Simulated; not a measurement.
# Nb2Re4, r2SCAN: a self-consistent calculation at fixed positions

Program: an electronic-structure code (development build), plane waves with its own PAW datasets. The cell is a known structure type with other elements put in, at an estimated volume. It was generated, and needn't be a real material.

## Input

Lengths are in Å, energies in eV and positions fractional. Keys for the starting density, mixing and convergence are left out.

```yaml
crystal:
  lattice:
    - [0.0, 3.578588, 3.578588]
    - [3.578588, 0.0, 3.578588]
    - [3.578588, 3.578588, 0.0]
  atoms:
    - { symbol: Nb, position: [0.0, 0.0, 0.0] }
    - { symbol: Nb, position: [0.25, 0.25, 0.25] }
    - { symbol: Re, position: [0.625, 0.625, 0.625] }
    - { symbol: Re, position: [0.125, 0.625, 0.625] }
    - { symbol: Re, position: [0.625, 0.625, 0.125] }
    - { symbol: Re, position: [0.625, 0.125, 0.625] }
kpoints:
  mp_grid: { grid: [4, 4, 4], shift: [0.0, 0.0, 0.0] }
magnetization:
  spin_polarized: false
scf:
  occupations: { method: gaussian, width: 0.2586 }
  lower_state_search: "off"
hamiltonian:
  pseudopotentials: { kind: paw }
  xc: r2scan
basis:
  ecutwfc: 500
```

## Result

- Free energy: -52650.8588 eV per cell, -8775.1431 eV per atom (its zero depends on the PAW datasets)
- Energy extrapolated to zero smearing: -52650.7552 eV per cell
- Valence electrons: 86
- k-points at the start of the run: 8
- Spin: not polarised

Electrons near each atom are the smooth valence density's integral over a sphere (radii in Å: Nb 1.40, Re 1.40). The spheres may overlap, only waves up to 11 Å⁻¹ are summed, and the values aren't ionic charges.

| Atom | Electrons |
|---|---|
| Nb 1 | 11.37 |
| Nb 2 | 11.37 |
| Re 3 | 14.32 |
| Re 4 | 14.32 |
| Re 5 | 14.32 |
| Re 6 | 14.32 |

Long-wave Fourier components of the smooth valence density, as its integral over the cell times exp(-iG·r), in electrons:

| h k l | d, Å | Re | Im |
|---|---|---|---|
| 0 0 1 | 4.132 | -6.24 | 6.24 |
| 0 1 0 | 4.132 | -6.24 | 6.24 |
| 1 0 0 | 4.132 | -6.24 | 6.24 |
| 1 1 1 | 4.132 | -6.24 | -6.24 |
| 0 1 -1 | 2.530 | 10.9 | 0.00 |
| 1 0 -1 | 2.530 | 10.9 | 0.00 |
| 1 1 2 | 2.530 | 10.9 | 0.00 |
| 1 2 1 | 2.530 | 10.9 | 0.00 |
| 1 -1 0 | 2.530 | 10.9 | 0.00 |
| 2 1 1 | 2.530 | 10.9 | 0.00 |
| 0 1 2 | 2.158 | 11.5 | 11.5 |
| 0 2 1 | 2.158 | 11.5 | 11.5 |
| 1 0 2 | 2.158 | 11.5 | 11.5 |
| 1 1 -1 | 2.158 | 11.5 | -11.5 |

This state isn't known to be the ground state.
